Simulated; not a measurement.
# RhSb3Au, r2SCAN: a self-consistent calculation at fixed positions

Program: an electronic-structure code (development build), plane waves with its own PAW datasets. The cell is a known structure type with other elements put in, then strained and with its atoms displaced. It was generated, and needn't be a real material.

## Input

Lengths are in Å, energies in eV and positions fractional. Keys for the starting density, mixing and convergence are left out.

```yaml
crystal:
  lattice:
    - [4.894375, 0.086164, -0.085173]
    - [0.086164, 4.666644, 0.085496]
    - [-0.085173, 0.085496, 4.904065]
  atoms:
    - { symbol: Rh, position: [0.020402, 0.961685, 0.946281] }
    - { symbol: Sb, position: [0.993379, 0.533325, 0.463138] }
    - { symbol: Sb, position: [0.508478, 0.009653, 0.488439] }
    - { symbol: Sb, position: [0.503788, 0.577437, 0.972114] }
    - { symbol: Au, position: [0.493797, 0.472343, 0.469045] }
kpoints:
  mp_grid: { grid: [4, 4, 4], shift: [0.0, 0.0, 0.0] }
magnetization:
  spin_polarized: false
scf:
  occupations: { method: tetrahedron }
  lower_state_search: "off"
hamiltonian:
  pseudopotentials: { kind: paw }
  xc: r2scan
basis:
  ecutwfc: 500
```

## Result

- Free energy: -39068.3369 eV per cell, -7813.6674 eV per atom (its zero depends on the PAW datasets)
- Valence electrons: 81
- k-points at the start of the run: 36
- Spin: not polarised

Electrons near each atom are the smooth valence density's integral over a sphere (radii in Å: Rh 1.40, Sb 1.40, Au 1.40). The spheres may overlap, only waves up to 11 Å⁻¹ are summed, and the values aren't ionic charges.

| Atom | Electrons |
|---|---|
| Rh 1 | 15.89 |
| Sb 2 | 13.27 |
| Sb 3 | 13.63 |
| Sb 4 | 13.26 |
| Au 5 | 18.96 |

Long-wave Fourier components of the smooth valence density, as its integral over the cell times exp(-iG·r), in electrons:

| h k l | d, Å | Re | Im |
|---|---|---|---|
| 0 0 1 | 4.899 | -13.6 | 0.19 |
| 1 0 0 | 4.890 | -13.3 | -1.01 |
| 0 1 0 | 4.662 | -11.6 | 7.92 |
| 1 0 -1 | 3.525 | 14.1 | -4.89 |
| 0 1 1 | 3.441 | 12.7 | 14.4 |
| 1 1 0 | 3.438 | 13.6 | 2.13 |
| 1 0 1 | 3.401 | 14.8 | 1.52 |
| 0 1 -1 | 3.317 | 15.8 | 1.77 |
| 1 -1 0 | 3.313 | 13.1 | -4.18 |
| 1 1 1 | 2.817 | 23.6 | -2.51 |
| 1 1 -1 | 2.812 | 21.2 | -12.5 |
| 1 -1 -1 | 2.811 | 21.9 | -1.07 |
| 1 -1 1 | 2.683 | 20.7 | 8.14 |
| 0 0 2 | 2.450 | 36.4 | 16.0 |

This state isn't known to be the ground state.
